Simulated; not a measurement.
# CoSb2, PBE with spin-orbit coupling: a self-consistent calculation at fixed positions

Program: an electronic-structure code (development build), plane waves with its own PAW datasets. The cell is a known structure type with other elements put in, then strained and with its atoms displaced. It was generated, and needn't be a real material.

## Input

Lengths are in Å, energies in eV and positions fractional. Keys for the starting density, mixing and convergence are left out.

```yaml
crystal:
  lattice:
    - [0.131902, 3.105291, 3.266899]
    - [3.351573, 0.171369, 3.227433]
    - [3.393771, 3.108023, 0.12917]
  atoms:
    - { symbol: Co, position: [0.000524, 0.008323, 0.001985], spin: 3, spin_axis: [0.73718, 0.67511, 0.02806] }
    - { symbol: Sb, position: [0.254802, 0.262262, 0.247075] }
    - { symbol: Sb, position: [0.747547, 0.728016, 0.758179] }
kpoints:
  mp_grid: { grid: [5, 5, 5], shift: [0.5, 0.0, 0.5] }
magnetization:
  noncollinear: true
  spin_orbit: true
scf:
  occupations: { method: fermi_dirac }
hamiltonian:
  pseudopotentials: { kind: paw_fr }
  xc: pbe
basis:
  ecutwfc: 420
```

## Result

- Free energy: -18099.9652 eV per cell, -6033.3217 eV per atom (its zero depends on the PAW datasets)
- Energy extrapolated to zero smearing: -18099.9241 eV per cell
- Valence electrons: 47
- k-points at the start of the run: 125
- Spin: spinor wavefunctions, with every site's spin moment under 0.01 μB

Electrons near each atom are the smooth valence density's integral over a sphere (radii in Å: Co 1.39, Sb 1.40). The spheres may overlap, only waves up to 11 Å⁻¹ are summed, and the values aren't ionic charges.

| Atom | Electrons |
|---|---|
| Co 1 | 16.73 |
| Sb 2 | 13.14 |
| Sb 3 | 13.15 |

Long-wave Fourier components of the smooth valence density, as the integral over the cell of the density times exp(-iG·r), in electrons:

| h k l | d, Å | Re | Im |
|---|---|---|---|
| 1 1 1 | 3.821 | 16.0 | -0.95 |
| 1 0 0 | 3.619 | 13.3 | -0.04 |
| 0 0 1 | 3.616 | 14.5 | -0.18 |
| 0 1 0 | 3.547 | 11.5 | -0.79 |
| 0 1 1 | 3.302 | -5.80 | -1.13 |
| 1 1 0 | 3.178 | -5.40 | -1.15 |
| 1 0 1 | 3.014 | -5.14 | 0.23 |
| 1 2 1 | 2.319 | 24.2 | -0.80 |
| 1 1 2 | 2.289 | 24.3 | -0.99 |
| 1 0 -1 | 2.261 | 24.0 | 0.22 |
| 2 1 1 | 2.248 | 23.8 | -0.76 |
| 1 -1 0 | 2.169 | 22.9 | 0.02 |
| 0 1 -1 | 2.131 | 22.5 | 0.18 |
| 1 2 2 | 2.024 | 7.52 | -1.33 |

This state isn't known to be the ground state.
